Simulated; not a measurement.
# HgSnCu2S4, PBE: a self-consistent calculation at fixed positions

Program: an electronic-structure code (development build), plane waves with its own PAW datasets. The cell is strained, with displaced atoms. It was generated, and needn't be a real material.

## Input

Lengths are in Å, energies in eV and positions fractional. Keys for the starting density, mixing and convergence are left out.

```yaml
crystal:
  lattice:
    - [0.05556, 5.550892, 0.197446]
    - [5.603061, 0.05556, -0.114069]
    - [2.940317, 2.611081, -5.496976]
  atoms:
    - { symbol: Hg, position: [0.055665, 0.004048, 0.972763] }
    - { symbol: Sn, position: [0.50771, 0.555096, 0.993389] }
    - { symbol: Cu, position: [0.24894, 0.724996, 0.528872], spin: 1.0 }
    - { symbol: Cu, position: [0.749536, 0.235267, 0.508866], spin: 1.0 }
    - { symbol: S, position: [0.602011, 0.596872, 0.279645] }
    - { symbol: S, position: [0.382277, 0.875301, 0.756985] }
    - { symbol: S, position: [0.11105, 0.112623, 0.275789] }
    - { symbol: S, position: [0.880813, 0.398367, 0.73219] }
kpoints:
  mp_grid: { grid: [4, 4, 3], shift: [0.5, 0.0, 0.0] }
magnetization:
  spin_polarized: true
scf:
  occupations: { method: fermi_dirac, width: 0.01 }
hamiltonian:
  pseudopotentials: { kind: paw }
  xc: pbe
basis:
  ecutwfc: 420
```

## Result

- Free energy: -36696.5609 eV per cell, -4587.0701 eV per atom (its zero depends on the PAW datasets)
- Energy extrapolated to zero smearing: -36696.5609 eV per cell
- Valence electrons: 96
- k-points at the start of the run: 24
- Spin: collinear, with every site's spin moment under 0.01 μB

Electrons near each atom are the smooth valence density's integral over a sphere (radii in Å: Hg 1.40, Sn 1.40, Cu 1.40, S 1.32). The spheres may overlap, only waves up to 11 Å⁻¹ are summed, and the values aren't ionic charges.

| Atom | Electrons |
|---|---|
| Hg 1 | 18.78 |
| Sn 2 | 12.58 |
| Cu 3 | 18.57 |
| Cu 4 | 18.61 |
| S 5 | 5.45 |
| S 6 | 5.85 |
| S 7 | 5.32 |
| S 8 | 5.36 |

Long-wave Fourier components of the smooth valence density, as its integral over the cell times exp(-iG·r), in electrons:

| h k l | d, Å | Re | Im |
|---|---|---|---|
| 0 0 1 | 5.525 | -8.11 | 7.48 |
| 1 0 0 | 5.099 | 4.48 | -5.32 |
| 0 1 1 | 5.080 | 4.65 | 5.95 |
| 0 1 0 | 4.913 | 4.36 | 3.23 |
| 1 0 1 | 4.817 | 6.63 | -3.42 |
| 1 1 1 | 3.982 | -8.42 | -7.94 |
| 1 -1 0 | 3.895 | -8.52 | 1.64 |
| 1 -1 -1 | 3.308 | 49.6 | 7.97 |
| 1 1 0 | 3.264 | 51.0 | -16.0 |
| 1 1 2 | 3.198 | 51.7 | 5.37 |
| 1 0 -1 | 3.172 | 0.80 | -6.35 |
| 0 1 2 | 3.137 | 6.77 | 6.31 |
| 1 -1 1 | 3.072 | 48.1 | -16.9 |
| 0 1 -1 | 3.020 | 8.43 | 1.65 |

This state isn't known to be the ground state.
